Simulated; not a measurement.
# Tm2SO2, RPBE: a self-consistent calculation at fixed positions

Program: an electronic-structure code (development build), plane waves with its own PAW datasets. The cell matches entry 8104155 of the Crystallography Open Database, at 0.983 times its volume per atom.

## Input

Lengths are in Å, energies in eV and positions fractional. Keys for the starting density, mixing and convergence are left out.

```yaml
crystal:
  lattice:
    - [3.72115519, 0.0, 0.0]
    - [-1.8605776, 3.22261186, 0.0]
    - [0.0, 0.0, 6.48493062]
  atoms:
    - { symbol: Tm, position: [0.3333, 0.6667, 0.2818] }
    - { symbol: Tm, position: [0.6667, 0.3333, 0.7182] }
    - { symbol: S, position: [0.0, 0.0, 0.0] }
    - { symbol: O, position: [0.3333, 0.6667, 0.629] }
    - { symbol: O, position: [0.6667, 0.3333, 0.371] }
kpoints:
  mp_grid: { grid: [6, 6, 3], shift: [0.0, 0.0, 0.0] }
magnetization:
  spin_polarized: false
scf:
  occupations: { method: tetrahedron }
  lower_state_search: "off"
hamiltonian:
  pseudopotentials: { kind: paw }
  xc: rpbe
basis:
  ecutwfc: 420
```

## Result

- Free energy: -27897.9988 eV per cell, -5579.5998 eV per atom (its zero depends on the PAW datasets)
- Valence electrons: 64
- k-points at the start of the run: 34
- Spin: not polarised

Electrons near each atom are the smooth valence density's integral over a sphere (radii in Å: Tm 1.40, S 1.32, O 0.95). The spheres may overlap, only waves up to 11 Å⁻¹ are summed, and the values aren't ionic charges.

| Atom | Electrons |
|---|---|
| Tm 1 | 21.04 |
| Tm 2 | 21.04 |
| S 3 | 5.40 |
| O 4 | 5.73 |
| O 5 | 5.73 |

Long-wave Fourier components of the smooth valence density, as its integral over the cell times exp(-iG·r), in electrons:

| h k l | d, Å | Re | Im |
|---|---|---|---|
| 0 0 1 | 6.485 | -11.0 | 0.00 |
| 0 0 2 | 3.243 | -27.7 | 0.00 |
| 1 -1 0 | 3.223 | -18.2 | 0.00 |
| 0 1 0 | 3.223 | -18.2 | 0.00 |
| 1 0 0 | 3.223 | -18.2 | 0.00 |
| 1 -1 1 | 2.886 | 29.2 | 0.00 |
| 1 -1 -1 | 2.886 | -11.9 | 0.00 |
| 0 1 1 | 2.886 | 29.2 | 0.00 |
| 0 1 -1 | 2.886 | -11.9 | 0.00 |
| 1 0 1 | 2.886 | -11.9 | 0.00 |
| 1 0 -1 | 2.886 | 29.2 | 0.00 |
| 1 -1 2 | 2.286 | 11.0 | 0.00 |
| 1 -1 -2 | 2.286 | 16.1 | 0.00 |
| 0 1 2 | 2.286 | 11.0 | 0.00 |

This state isn't known to be the ground state.
